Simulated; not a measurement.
# Os4Th2, a composed functional: a self-consistent calculation at fixed positions

Program: an electronic-structure code (development build), plane waves with its own PAW datasets. The cell matches entry 1523003 of the Crystallography Open Database, at 0.995 times its volume per atom.

## Input

Lengths are in Å, energies in eV and positions fractional. Keys for the starting density, mixing and convergence are left out.

```yaml
crystal:
  lattice:
    - [0.0, 3.850734, 3.850734]
    - [3.850734, 0.0, 3.850734]
    - [3.850734, 3.850734, 0.0]
  atoms:
    - { symbol: Os, position: [0.625, 0.625, 0.625] }
    - { symbol: Os, position: [0.125, 0.625, 0.625] }
    - { symbol: Os, position: [0.625, 0.625, 0.125] }
    - { symbol: Os, position: [0.625, 0.125, 0.625] }
    - { symbol: Th, position: [0.0, 0.0, 0.0] }
    - { symbol: Th, position: [0.25, 0.25, 0.25] }
kpoints:
  mp_grid: { grid: [2, 2, 2], shift: [0, 0, 0] }
magnetization:
  spin_polarized: false
scf:
  occupations: { method: fermi_dirac }
hamiltonian:
  pseudopotentials: { kind: paw }
  xc:
    exchange: pbe
    correlation: pbe
    exx: { coeff: 0.471, omega: 0.201 }
basis:
  ecutwfc: 420
```

## Result

The hybrid ran on the mesh above. Its free energy and density were then corrected to a 4×4×4 mesh, by adding the change that a PBE run showed between the two meshes.

- Free energy: -72025.9481 eV per cell, -12004.3247 eV per atom (its zero depends on the PAW datasets)
- Valence electrons: 88
- k-points at the start of the run: 3
- Spin: not polarised

Electrons near each atom are the smooth valence density's integral over a sphere (radii in Å: Os 1.40, Th 1.40). The spheres may overlap, only waves up to 11 Å⁻¹ are summed, and the values aren't ionic charges.

| Atom | Electrons |
|---|---|
| Os 1 | 14.98 |
| Os 2 | 14.98 |
| Os 3 | 14.98 |
| Os 4 | 14.98 |
| Th 5 | 8.59 |
| Th 6 | 8.59 |

Long-wave Fourier components of the smooth valence density, as its integral over the cell times exp(-iG·r), in electrons:

| h k l | d, Å | Re | Im |
|---|---|---|---|
| 0 1 0 | 4.446 | -10.4 | 10.4 |
| 1 0 0 | 4.446 | -10.4 | 10.4 |
| 0 0 1 | 4.446 | -10.4 | 10.4 |
| 1 1 1 | 4.446 | -10.4 | -10.4 |
| 1 -1 0 | 2.723 | 5.80 | 0.00 |
| 0 1 -1 | 2.723 | 5.80 | 0.00 |
| 1 0 -1 | 2.723 | 5.80 | 0.00 |
| 1 2 1 | 2.723 | 5.80 | 0.00 |
| 2 1 1 | 2.723 | 5.80 | 0.00 |
| 1 1 2 | 2.723 | 5.80 | 0.00 |
| 0 2 1 | 2.322 | 11.1 | 11.1 |
| 1 1 -1 | 2.322 | 11.1 | -11.1 |
| 1 2 0 | 2.322 | 11.1 | 11.1 |
| 1 -1 1 | 2.322 | 11.1 | -11.1 |

This state isn't known to be the ground state.
